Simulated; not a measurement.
# Co4Ho6, r2SCAN: a self-consistent calculation at fixed positions

Program: an electronic-structure code (development build), plane waves with its own PAW datasets. The cell is a known structure type with other elements put in, at an estimated volume. It was generated, and needn't be a real material.

## Input

Lengths are in Å, energies in eV and positions fractional. Keys for the starting density, mixing and convergence are left out.

```yaml
crystal:
  lattice:
    - [3.933059, 6.812258, 0.0]
    - [-3.933059, 6.812258, 0.0]
    - [0.0, 0.0, 3.926566]
  atoms:
    - { symbol: Co, position: [0.0, 0.0, 0.0] }
    - { symbol: Co, position: [0.0, 0.0, 0.5] }
    - { symbol: Co, position: [0.3333, 0.3334, 0.25] }
    - { symbol: Co, position: [0.6666, 0.6667, 0.75] }
    - { symbol: Ho, position: [0.3847, 0.7068, 0.25] }
    - { symbol: Ho, position: [0.2932, 0.0915, 0.75] }
    - { symbol: Ho, position: [0.9085, 0.3847, 0.25] }
    - { symbol: Ho, position: [0.6153, 0.2932, 0.75] }
    - { symbol: Ho, position: [0.7068, 0.9085, 0.25] }
    - { symbol: Ho, position: [0.0915, 0.6153, 0.75] }
kpoints:
  mp_grid: { grid: [3, 3, 5], shift: [0.0, 0.0, 0.5] }
magnetization:
  spin_polarized: false
scf:
  occupations: { method: gaussian, width: 0.1734 }
hamiltonian:
  pseudopotentials: { kind: paw }
  xc: r2scan
basis:
  ecutwfc: 500
```

## Result

- Free energy: -88491.8462 eV per cell, -8849.1846 eV per atom (its zero depends on the PAW datasets)
- Energy extrapolated to zero smearing: -88491.1305 eV per cell
- Valence electrons: 194
- k-points at the start of the run: 15
- Spin: not polarised

Electrons near each atom are the smooth valence density's integral over a sphere (radii in Å: Co 1.39, Ho 1.40). The spheres may overlap, only waves up to 11 Å⁻¹ are summed, and the values aren't ionic charges.

| Atom | Electrons |
|---|---|
| Co 1 | 17.61 |
| Co 2 | 17.61 |
| Co 3 | 16.61 |
| Co 4 | 16.61 |
| Ho 5 | 18.96 |
| Ho 6 | 18.96 |
| Ho 7 | 18.96 |
| Ho 8 | 18.96 |
| Ho 9 | 18.96 |
| Ho 10 | 18.96 |

Long-wave Fourier components of the smooth valence density, as its integral over the cell times exp(-iG·r), in electrons:

| h k l | d, Å | Re | Im |
|---|---|---|---|
| 1 0 0 | 6.812 | 9.21 | -0.01 |
| 0 1 0 | 6.812 | 9.21 | 0.01 |
| 1 1 0 | 6.812 | 9.22 | 0.00 |
| 1 -1 0 | 3.933 | 21.2 | 0.02 |
| 2 1 0 | 3.933 | 21.2 | 0.01 |
| 1 2 0 | 3.933 | 21.2 | -0.01 |
| 2 0 0 | 3.406 | 3.80 | -0.01 |
| 0 2 0 | 3.406 | 3.80 | 0.01 |
| 2 2 0 | 3.406 | 3.78 | 0.00 |
| 0 1 1 | 3.402 | 1.42 | 0.01 |
| 0 1 -1 | 3.402 | -1.42 | -0.01 |
| 1 0 1 | 3.402 | 1.42 | -0.01 |
| 1 0 -1 | 3.402 | -1.42 | 0.01 |
| 1 1 1 | 3.402 | -1.41 | 0.00 |

This state isn't known to be the ground state.
